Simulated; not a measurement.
# In3, a composed functional: a self-consistent calculation at fixed positions

Program: an electronic-structure code (development build), plane waves with its own PAW datasets. The cell is a crystal's, with a point defect. It was generated, and needn't be a real material.

## Input

Lengths are in Å, energies in eV and positions fractional. Keys for the starting density, mixing and convergence are left out.

```yaml
crystal:
  lattice:
    - [4.558853, -0.056042, 0.053292]
    - [-0.056042, 4.629514, 0.092996]
    - [0.053292, 0.092996, 4.541171]
  atoms:
    - { symbol: In, position: [0.939763, 0.524562, 0.435132] }
    - { symbol: In, position: [0.528857, 0.946435, 0.539856] }
    - { symbol: In, position: [0.4845, 0.515982, 0.034415] }
kpoints:
  mp_grid: { grid: [4, 4, 4], shift: [0.5, 0.5, 0.0] }
magnetization:
  spin_polarized: false
scf:
  occupations: { method: fermi_dirac }
  lower_state_search: "off"
hamiltonian:
  pseudopotentials: { kind: paw }
  xc: { exchange: r2scan, correlation: pbesol }
basis:
  ecutwfc: 500
```

## Result

- Free energy: -16861.4827 eV per cell, -5620.4942 eV per atom (its zero depends on the PAW datasets)
- Energy extrapolated to zero smearing: -16861.4476 eV per cell
- Valence electrons: 39
- k-points at the start of the run: 32
- Spin: not polarised

Electrons near each atom are the smooth valence density's integral over a sphere (radii in Å: In 1.40). The spheres may overlap, only waves up to 11 Å⁻¹ are summed, and the values aren't ionic charges.

| Atom | Electrons |
|---|---|
| In 1 | 11.42 |
| In 2 | 11.39 |
| In 3 | 11.40 |

Long-wave Fourier components of the smooth valence density, as its integral over the cell times exp(-iG·r), in electrons:

| h k l | d, Å | Re | Im |
|---|---|---|---|
| 0 1 0 | 4.625 | -10.4 | 5.85 |
| 1 0 0 | 4.557 | -10.4 | 4.50 |
| 0 0 1 | 4.537 | -9.06 | -3.63 |
| 0 1 1 | 3.308 | -7.98 | 3.90 |
| 1 -1 0 | 3.288 | -6.02 | 1.50 |
| 1 0 1 | 3.255 | -6.32 | -8.16 |
| 1 1 0 | 3.206 | -7.60 | -3.03 |
| 1 0 -1 | 3.177 | -7.49 | -1.67 |
| 0 1 -1 | 3.175 | -7.68 | -9.56 |
| 1 -1 -1 | 2.677 | 19.4 | 1.78 |
| 1 1 1 | 2.676 | 18.8 | 1.86 |
| 1 -1 1 | 2.648 | 15.4 | 0.65 |
| 1 1 -1 | 2.564 | 18.6 | 2.69 |
| 0 2 0 | 2.313 | 15.6 | 0.62 |

This state isn't known to be the ground state.
